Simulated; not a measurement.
# Br2F7ORb2, PBE: a self-consistent calculation at fixed positions

Program: an electronic-structure code (development build), plane waves with its own PAW datasets. The cell is a crystal's, with a point defect. It was generated, and needn't be a real material.

## Input

Lengths are in Å, energies in eV and positions fractional. Keys for the starting density, mixing and convergence are left out.

```yaml
crystal:
  lattice:
    - [-0.044177, 6.184958, 0.0285]
    - [6.164911, -0.044177, 0.007845]
    - [3.053271, 3.044612, -5.566237]
  atoms:
    - { symbol: Br, position: [0.506484, 0.001534, 0.000493] }
    - { symbol: Br, position: [0.000298, 0.516265, 0.996955] }
    - { symbol: F, position: [0.76238, 0.264329, 0.768526] }
    - { symbol: F, position: [0.26897, 0.45789, 0.764926] }
    - { symbol: F, position: [0.469416, 0.965217, 0.764512] }
    - { symbol: F, position: [0.967888, 0.770457, 0.762422] }
    - { symbol: F, position: [0.731833, 0.528203, 0.236866] }
    - { symbol: F, position: [0.231914, 0.733678, 0.23899] }
    - { symbol: F, position: [0.038038, 0.240301, 0.229688] }
    - { symbol: O, position: [0.53457, 0.035428, 0.230968] }
    - { symbol: Rb, position: [0.99792, 0.994553, 0.005707] }
    - { symbol: Rb, position: [0.507217, 0.495297, 0.001063] }
kpoints:
  mp_grid: { grid: [4, 4, 3], shift: [0.0, 0.5, 0.5] }
magnetization:
  spin_polarized: true
scf:
  occupations: { method: methfessel_paxton, width: 0.0107 }
hamiltonian:
  pseudopotentials: { kind: paw }
  xc: pbe
total_charge: 1
basis:
  ecutwfc: 420
```

## Result

- Free energy: -18320.2557 eV per cell, -1526.6880 eV per atom (its zero depends on the PAW datasets)
- Energy extrapolated to zero smearing: -18320.2557 eV per cell
- Valence electrons: 86
- k-points at the start of the run: 24
- Spin: collinear
- Total spin moment of the cell: about 1.5 μB

Electrons near each atom are the smooth valence density's integral over a sphere (radii in Å: Br 1.40, F 0.96, O 0.95, Rb 1.40). The spheres may overlap, only waves up to 11 Å⁻¹ are summed, and the values aren't ionic charges. The spin moments are the program's own, from other spheres that don't overlap.

| Atom | Electrons | Spin moment, μB |
|---|---|---|
| Br 1 | 7.18 | 0.06 |
| Br 2 | 6.90 | 0.10 |
| F 3 | 6.69 | 0.03 |
| F 4 | 6.62 | 0.08 |
| F 5 | 6.67 | 0.02 |
| F 6 | 6.68 | 0.06 |
| F 7 | 6.67 | 0.05 |
| F 8 | 6.65 | 0.03 |
| F 9 | 6.65 | 0.06 |
| O 10 | 5.44 | 0.57 |
| Rb 11 | 7.56 | 0.01 |
| Rb 12 | 7.56 | 0.01 |

Long-wave Fourier components of the smooth valence density, as its integral over the cell times exp(-iG·r), in electrons:

| h k l | d, Å | Re | Im |
|---|---|---|---|
| 0 0 1 | 5.584 | 28.5 | 0.85 |
| 1 0 0 | 5.432 | 0.68 | 0.24 |
| 0 1 0 | 5.403 | -0.98 | 0.07 |
| 0 1 1 | 5.391 | 0.37 | 1.15 |
| 1 0 1 | 5.389 | -0.36 | -0.65 |
| 1 -1 0 | 4.397 | -12.3 | -0.93 |
| 1 1 1 | 4.335 | -14.0 | -0.67 |
| 1 -1 -1 | 3.463 | 2.23 | 0.25 |
| 1 -1 1 | 3.447 | 2.02 | -0.99 |
| 1 1 0 | 3.438 | 2.77 | 0.63 |
| 1 1 2 | 3.410 | 1.37 | 0.75 |
| 1 0 -1 | 3.203 | 0.49 | 1.90 |
| 0 1 -1 | 3.191 | -0.19 | -1.75 |
| 0 1 2 | 3.183 | 0.85 | -0.22 |

This state isn't known to be the ground state.
